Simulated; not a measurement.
# Ge2ThRu2, a composed functional: a self-consistent calculation at fixed positions

Program: an electronic-structure code (development build), plane waves with its own PAW datasets. The cell matches entry 1539361 of the Crystallography Open Database, at 1.042 times its volume per atom.

## Input

Lengths are in Å, energies in eV and positions fractional. Keys for the starting density, mixing and convergence are left out.

```yaml
crystal:
  lattice:
    - [0.0, 4.322603, 0.0]
    - [4.322603, 0.0, 0.0]
    - [2.161301, 2.161301, -5.039319]
  atoms:
    - { symbol: Ge, position: [0.375, 0.375, 0.25] }
    - { symbol: Ge, position: [0.625, 0.625, 0.75] }
    - { symbol: Th, position: [0.0, 0.0, 0.0] }
    - { symbol: Ru, position: [0.75, 0.25, 0.5], spin: 2.0 }
    - { symbol: Ru, position: [0.25, 0.75, 0.5], spin: 2.0 }
kpoints:
  mp_grid: { grid: [3, 3, 2], shift: [0, 0, 0] }
magnetization:
  spin_polarized: true
scf:
  occupations: { method: fermi_dirac, width: 0.025 }
hamiltonian:
  pseudopotentials: { kind: paw }
  xc:
    exchange: pbe
    correlation: pbe
    exx: [{ coeff: 0.245, omega: 1.024 }, { coeff: 0.06 }]
basis:
  ecutwfc: 420
```

## Result

The hybrid ran on the mesh above. Its free energy and density were then corrected to a 5×5×4 mesh, by adding the change that a PBE run showed between the two meshes.

- Free energy: -33590.4421 eV per cell, -6718.0884 eV per atom (its zero depends on the PAW datasets)
- Valence electrons: 72
- k-points at the start of the run: 8
- Spin: collinear, with every site's spin moment under 0.01 μB

Electrons near each atom are the smooth valence density's integral over a sphere (radii in Å: Ge 1.40, Th 1.40, Ru 1.40). The spheres may overlap, only waves up to 11 Å⁻¹ are summed, and the values aren't ionic charges.

| Atom | Electrons |
|---|---|
| Ge 1 | 13.36 |
| Ge 2 | 13.36 |
| Th 3 | 8.43 |
| Ru 4 | 15.28 |
| Ru 5 | 15.28 |

Long-wave Fourier components of the smooth valence density, as its integral over the cell times exp(-iG·r), in electrons:

| h k l | d, Å | Re | Im |
|---|---|---|---|
| 0 0 1 | 5.039 | -18.9 | 0.00 |
| 0 1 0 | 3.973 | -9.70 | 0.00 |
| 0 1 1 | 3.973 | -9.70 | 0.00 |
| 1 0 0 | 3.973 | -9.70 | 0.00 |
| 1 0 1 | 3.973 | -9.70 | 0.00 |
| 1 1 1 | 3.057 | 3.67 | 0.00 |
| 1 -1 0 | 3.057 | 3.68 | 0.00 |
| 0 1 2 | 2.653 | 15.5 | 0.00 |
| 0 1 -1 | 2.653 | 15.5 | 0.00 |
| 1 0 2 | 2.653 | 15.5 | 0.00 |
| 1 0 -1 | 2.653 | 15.5 | 0.00 |
| 1 1 0 | 2.613 | 19.4 | 0.00 |
| 1 -1 1 | 2.613 | 19.4 | 0.00 |
| 1 -1 -1 | 2.613 | 19.4 | 0.00 |

This state isn't known to be the ground state.
